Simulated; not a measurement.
# DyCl2, LDA +U with spin-orbit coupling: a self-consistent calculation at fixed positions

Program: an electronic-structure code (development build), plane waves with its own PAW datasets. The cell is a known structure type with other elements put in, at an estimated volume, with no exact symmetry. It was generated, and needn't be a real material.

## Input

Lengths are in Å, energies in eV and positions fractional. Keys for the starting density, mixing and convergence are left out.

```yaml
crystal:
  lattice:
    - [0.0, 3.33091637, 3.33091637]
    - [3.33091637, 0.0, 3.33091637]
    - [3.33091637, 3.33091637, 0.0]
  atoms:
    - { symbol: Dy, position: [0.981129488, 0.006716765, 0.985028907] }
    - { symbol: Cl, position: [0.262226663, 0.23005681, 0.279262102] }
    - { symbol: Cl, position: [0.743998641, 0.759177442, 0.761042657] }
kpoints:
  mp_grid: { grid: [5, 5, 5], shift: [0.0, 0.0, 0.0] }
magnetization:
  noncollinear: true
  spin_orbit: true
scf:
  occupations: { method: fermi_dirac, width: 0.031 }
hamiltonian:
  pseudopotentials: { kind: paw_fr }
  xc: lda
  hubbard:
    projectors: all-electron-ortho-atomic
    sites: [{ species: Dy, l: f, u_eff: 6.87 }]
basis:
  ecutwfc: 420
```

## Result

- Free energy: -12494.0317 eV per cell, -4164.6772 eV per atom (its zero depends on the PAW datasets)
- Energy extrapolated to zero smearing: -12494.0317 eV per cell
- Valence electrons: 34
- k-points at the start of the run: 63
- Spin: spinor wavefunctions, with every site's spin moment under 0.01 μB

Electrons near each atom are the smooth valence density's integral over a sphere (radii in Å: Dy 1.40, Cl 1.28). The spheres may overlap, only waves up to 11 Å⁻¹ are summed, and the values aren't ionic charges.

| Atom | Electrons |
|---|---|
| Dy 1 | 17.95 |
| Cl 2 | 6.26 |
| Cl 3 | 6.26 |

Eigenvalues of the Hubbard occupation matrices (spin and orbital together):

- Dy 1 4f: 0.00 0.00 0.00 0.00 1.00 1.00 1.00 1.00 1.00 1.00 1.00 1.00 1.00 1.00

Long-wave Fourier components of the smooth valence density, as the integral over the cell of the density times exp(-iG·r), in electrons:

| h k l | d, Å | Re | Im |
|---|---|---|---|
| 0 0 1 | 3.846 | 14.2 | 1.45 |
| 0 1 0 | 3.846 | 15.6 | -0.59 |
| 1 0 0 | 3.846 | 14.1 | 1.76 |
| 1 1 1 | 3.846 | 14.8 | 2.48 |
| 0 1 1 | 3.331 | 5.62 | 1.48 |
| 1 0 1 | 3.331 | 5.44 | 4.11 |
| 1 1 0 | 3.331 | 5.56 | 0.94 |
| 0 1 -1 | 2.355 | 14.9 | -0.72 |
| 1 0 -1 | 2.355 | 15.0 | 0.74 |
| 1 1 2 | 2.355 | 14.5 | 1.69 |
| 1 2 1 | 2.355 | 15.0 | 1.00 |
| 1 -1 0 | 2.355 | 14.9 | 1.45 |
| 2 1 1 | 2.355 | 14.6 | 2.41 |
| 0 1 2 | 2.009 | 8.81 | 1.27 |

A later search on this cell and these settings reached a state 744 meV per atom lower, so the state above isn't the ground state. An open f shell has many self-consistent states, and a run often ends in a higher one.
